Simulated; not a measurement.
# Tm4Au6Sn4, PBE: a self-consistent calculation at fixed positions

Program: an electronic-structure code (development build), plane waves with its own PAW datasets. The cell is a known structure type with other elements put in, then strained and with its atoms displaced. It was generated, and needn't be a real material.

## Input

Lengths are in Å, energies in eV and positions fractional. Keys for the starting density, mixing and convergence are left out.

```yaml
crystal:
  lattice:
    - [4.795806, -0.014767, 0.000155]
    - [-2.410691, 4.146315, 0.008766]
    - [-2.401657, 1.420505, 15.702467]
  atoms:
    - { symbol: Tm, position: [0.444188, 0.585925, 0.267942] }
    - { symbol: Tm, position: [0.594963, 0.449797, 0.699009] }
    - { symbol: Tm, position: [0.451617, 0.441347, 0.49397] }
    - { symbol: Tm, position: [0.018576, 0.957062, 0.001504] }
    - { symbol: Au, position: [0.106148, 0.998335, 0.211204] }
    - { symbol: Au, position: [0.021157, 0.082526, 0.802816] }
    - { symbol: Au, position: [0.23171, 0.827268, 0.586795] }
    - { symbol: Au, position: [0.728142, 0.140784, 0.381516] }
    - { symbol: Au, position: [0.358133, 0.664333, 0.039711] }
    - { symbol: Au, position: [0.68375, 0.409826, 0.931134] }
    - { symbol: Sn, position: [0.09903, 0.882905, 0.362365] }
    - { symbol: Sn, position: [0.948047, 0.181305, 0.624613] }
    - { symbol: Sn, position: [0.215389, 0.687781, 0.882666] }
    - { symbol: Sn, position: [0.709086, 0.271927, 0.139909] }
kpoints:
  mp_grid: { grid: [5, 5, 2], shift: [0.0, 0.0, 0.0] }
magnetization:
  spin_polarized: false
scf:
  occupations: { method: fermi_dirac }
  lower_state_search: "off"
hamiltonian:
  pseudopotentials: { kind: paw }
  xc: pbe
basis:
  ecutwfc: 420
```

## Result

- Free energy: -154643.5911 eV per cell, -11045.9708 eV per atom (its zero depends on the PAW datasets)
- Energy extrapolated to zero smearing: -154642.8213 eV per cell
- Valence electrons: 262
- k-points at the start of the run: 26
- Spin: not polarised

Electrons near each atom are the smooth valence density's integral over a sphere (radii in Å: Tm 1.40, Au 1.40, Sn 1.40). The spheres may overlap, only waves up to 11 Å⁻¹ are summed, and the values aren't ionic charges.

| Atom | Electrons |
|---|---|
| Tm 1 | 21.02 |
| Tm 2 | 20.95 |
| Tm 3 | 20.91 |
| Tm 4 | 21.16 |
| Au 5 | 18.14 |
| Au 6 | 17.92 |
| Au 7 | 17.92 |
| Au 8 | 17.93 |
| Au 9 | 18.05 |
| Au 10 | 18.07 |
| Sn 11 | 12.63 |
| Sn 12 | 12.47 |
| Sn 13 | 12.61 |
| Sn 14 | 12.20 |

Long-wave Fourier components of the smooth valence density, as its integral over the cell times exp(-iG·r), in electrons:

| h k l | d, Å | Re | Im |
|---|---|---|---|
| 0 0 1 | 15.700 | 6.56 | -4.39 |
| 0 0 2 | 7.850 | 8.66 | 2.70 |
| 0 0 3 | 5.233 | 26.8 | 21.5 |
| 1 -1 -1 | 4.145 | -15.7 | -5.76 |
| 1 0 0 | 4.123 | -3.50 | -15.4 |
| 0 1 0 | 4.121 | -2.45 | -1.81 |
| 1 -1 0 | 4.096 | 34.9 | -15.3 |
| 0 1 1 | 4.079 | 18.1 | 2.05 |
| 1 0 -1 | 4.075 | 30.1 | -10.3 |
| 1 -1 -2 | 3.926 | -14.6 | -3.90 |
| 0 0 4 | 3.925 | 13.5 | 4.48 |
| 1 0 1 | 3.907 | 16.4 | 12.8 |
| 0 1 -1 | 3.899 | -3.97 | 27.1 |
| 1 -1 1 | 3.803 | 11.4 | -1.28 |

This state isn't known to be the ground state.
